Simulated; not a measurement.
# Ga6Ta10, a composed functional: a self-consistent calculation at fixed positions

Program: an electronic-structure code (development build), plane waves with its own PAW datasets. The cell is disordered. It was generated, and needn't be a real material.

## Input

Lengths are in Å, energies in eV and positions fractional. Keys for the starting density, mixing and convergence are left out.

```yaml
crystal:
  lattice:
    - [6.659796, -0.600702, -0.058489]
    - [-1.128974, 6.260391, 0.234838]
    - [-0.82969, -0.688286, 6.584458]
  atoms:
    - { symbol: Ga, position: [0.582872, 0.855416, 0.359691] }
    - { symbol: Ga, position: [0.855574, 0.608981, 0.307794] }
    - { symbol: Ga, position: [0.883733, 0.755115, 0.77299] }
    - { symbol: Ga, position: [0.985053, 0.500416, 0.59346] }
    - { symbol: Ga, position: [0.888053, 0.159763, 0.411194] }
    - { symbol: Ga, position: [0.762039, 0.41202, 0.860476] }
    - { symbol: Ta, position: [0.144846, 0.583699, 0.955162] }
    - { symbol: Ta, position: [0.599481, 0.318005, 0.49796] }
    - { symbol: Ta, position: [0.232211, 0.388226, 0.306389] }
    - { symbol: Ta, position: [0.976274, 0.163911, 0.776113] }
    - { symbol: Ta, position: [0.399142, 0.670323, 0.651092] }
    - { symbol: Ta, position: [0.393214, 0.196405, 0.875736] }
    - { symbol: Ta, position: [0.103256, 0.972276, 0.110395] }
    - { symbol: Ta, position: [0.716286, 0.06166, 0.063348] }
    - { symbol: Ta, position: [0.180891, 0.965291, 0.521304] }
    - { symbol: Ta, position: [0.563065, 0.617354, 0.044158] }
kpoints:
  mp_grid: { grid: [3, 3, 3], shift: [0.0, 0.0, 0.0] }
magnetization:
  spin_polarized: false
scf:
  occupations: { method: fermi_dirac }
  lower_state_search: "off"
hamiltonian:
  pseudopotentials: { kind: paw }
  xc: { exchange: slater, correlation: pbe }
basis:
  ecutwfc: 420
```

## Result

- Free energy: -118004.4604 eV per cell, -7375.2788 eV per atom (its zero depends on the PAW datasets)
- Energy extrapolated to zero smearing: -118004.2627 eV per cell
- Valence electrons: 208
- k-points at the start of the run: 14
- Spin: not polarised

Electrons near each atom are the smooth valence density's integral over a sphere (radii in Å: Ga 1.40, Ta 1.40). The spheres may overlap, only waves up to 11 Å⁻¹ are summed, and the values aren't ionic charges.

| Atom | Electrons |
|---|---|
| Ga 1 | 12.42 |
| Ga 2 | 12.48 |
| Ga 3 | 12.79 |
| Ga 4 | 13.28 |
| Ga 5 | 13.08 |
| Ga 6 | 13.23 |
| Ta 7 | 11.64 |
| Ta 8 | 11.34 |
| Ta 9 | 11.33 |
| Ta 10 | 11.78 |
| Ta 11 | 11.31 |
| Ta 12 | 11.42 |
| Ta 13 | 11.47 |
| Ta 14 | 11.51 |
| Ta 15 | 11.36 |
| Ta 16 | 11.58 |

Long-wave Fourier components of the smooth valence density, as its integral over the cell times exp(-iG·r), in electrons:

| h k l | d, Å | Re | Im |
|---|---|---|---|
| 0 0 1 | 6.601 | -4.91 | 8.34 |
| 1 0 0 | 6.384 | 20.9 | 17.0 |
| 0 1 0 | 6.118 | -11.8 | -1.75 |
| 1 -1 0 | 5.180 | 0.12 | -0.67 |
| 1 0 -1 | 4.947 | -8.27 | -8.07 |
| 0 1 -1 | 4.675 | -2.88 | 14.3 |
| 0 1 1 | 4.320 | 3.72 | -8.84 |
| 1 0 1 | 4.298 | -2.98 | 9.29 |
| 1 -1 -1 | 4.170 | -6.02 | 3.63 |
| 1 -1 1 | 3.986 | 24.8 | -12.7 |
| 1 1 0 | 3.916 | 2.04 | -8.60 |
| 1 1 -1 | 3.589 | 1.12 | 2.69 |
| 0 0 2 | 3.300 | 6.47 | 21.1 |
| 2 -1 0 | 3.212 | -2.30 | -18.9 |

This state isn't known to be the ground state.
